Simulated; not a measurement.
# Cs2La2Zn2Te6, r2SCAN: a self-consistent calculation at fixed positions

Program: an electronic-structure code (development build), plane waves with its own PAW datasets. The cell is a slab in vacuum. It was generated, and needn't be a real material.

## Input

Lengths are in Å, energies in eV and positions fractional. Keys for the starting density, mixing and convergence are left out.

```yaml
crystal:
  lattice:
    - [14.952921, 0.0, 0.0]
    - [-0.81079, 4.397992, 0.0]
    - [0.0, 0.0, 17.55239]
  atoms:
    - { symbol: Cs, position: [0.45269, 0.050769, 0.32771] }
    - { symbol: Cs, position: [0.139815, 0.393514, 0.12163] }
    - { symbol: La, position: [0.804359, 0.244983, 0.204298] }
    - { symbol: La, position: [0.475277, 0.975268, 0.013018] }
    - { symbol: Zn, position: [0.599229, 0.601847, 0.162465] }
    - { symbol: Zn, position: [0.985651, 0.846561, 0.273839] }
    - { symbol: Te, position: [0.671316, 0.689274, 0.301836] }
    - { symbol: Te, position: [0.155832, 0.879051, 0.287274] }
    - { symbol: Te, position: [0.914017, 0.783565, 0.14722] }
    - { symbol: Te, position: [0.431147, 0.535446, 0.141563] }
    - { symbol: Te, position: [0.677185, 0.125489, 0.086383] }
    - { symbol: Te, position: [0.924149, 0.301561, 0.357268] }
kpoints:
  mp_grid: { grid: [2, 4, 1], shift: [0.0, 0.5, 0.0] }
magnetization:
  spin_polarized: false
scf:
  occupations: { method: fermi_dirac }
  lower_state_search: "off"
hamiltonian:
  pseudopotentials: { kind: paw }
  xc: r2scan
basis:
  ecutwfc: 500
```

## Result

- Free energy: -72530.3182 eV per cell, -6044.1932 eV per atom (its zero depends on the PAW datasets)
- Energy extrapolated to zero smearing: -72530.1965 eV per cell
- Valence electrons: 160
- k-points at the start of the run: 4
- Spin: not polarised

Electrons near each atom are the smooth valence density's integral over a sphere (radii in Å: Cs 1.40, La 1.40, Zn 1.40, Te 1.40). The spheres may overlap, only waves up to 11 Å⁻¹ are summed, and the values aren't ionic charges.

| Atom | Electrons |
|---|---|
| Cs 1 | 6.67 |
| Cs 2 | 6.68 |
| La 3 | 8.30 |
| La 4 | 8.13 |
| Zn 5 | 11.20 |
| Zn 6 | 11.31 |
| Te 7 | 14.12 |
| Te 8 | 14.09 |
| Te 9 | 14.37 |
| Te 10 | 14.24 |
| Te 11 | 14.24 |
| Te 12 | 14.05 |

Long-wave Fourier components of the smooth valence density, as the integral over the cell of the density times exp(-iG·r), in electrons:

| h k l | d, Å | Re | Im |
|---|---|---|---|
| 0 0 1 | 17.552 | 34.3 | -122 |
| 1 0 0 | 14.705 | 0.54 | 30.8 |
| 1 0 1 | 11.272 | 0.49 | -2.93 |
| 1 0 -1 | 11.272 | -46.8 | 18.8 |
| 0 0 2 | 8.776 | -47.6 | -26.7 |
| 1 0 2 | 7.536 | -11.9 | 12.9 |
| 1 0 -2 | 7.536 | -31.8 | -26.5 |
| 2 0 0 | 7.353 | 22.8 | -4.79 |
| 2 0 1 | 6.782 | -1.41 | -17.6 |
| 2 0 -1 | 6.782 | 9.41 | 10.2 |
| 0 0 3 | 5.851 | 4.51 | -4.80 |
| 2 0 2 | 5.636 | -2.06 | 6.89 |
| 2 0 -2 | 5.636 | 0.79 | 5.45 |
| 1 0 3 | 5.436 | 13.7 | 9.55 |

This state isn't known to be the ground state.
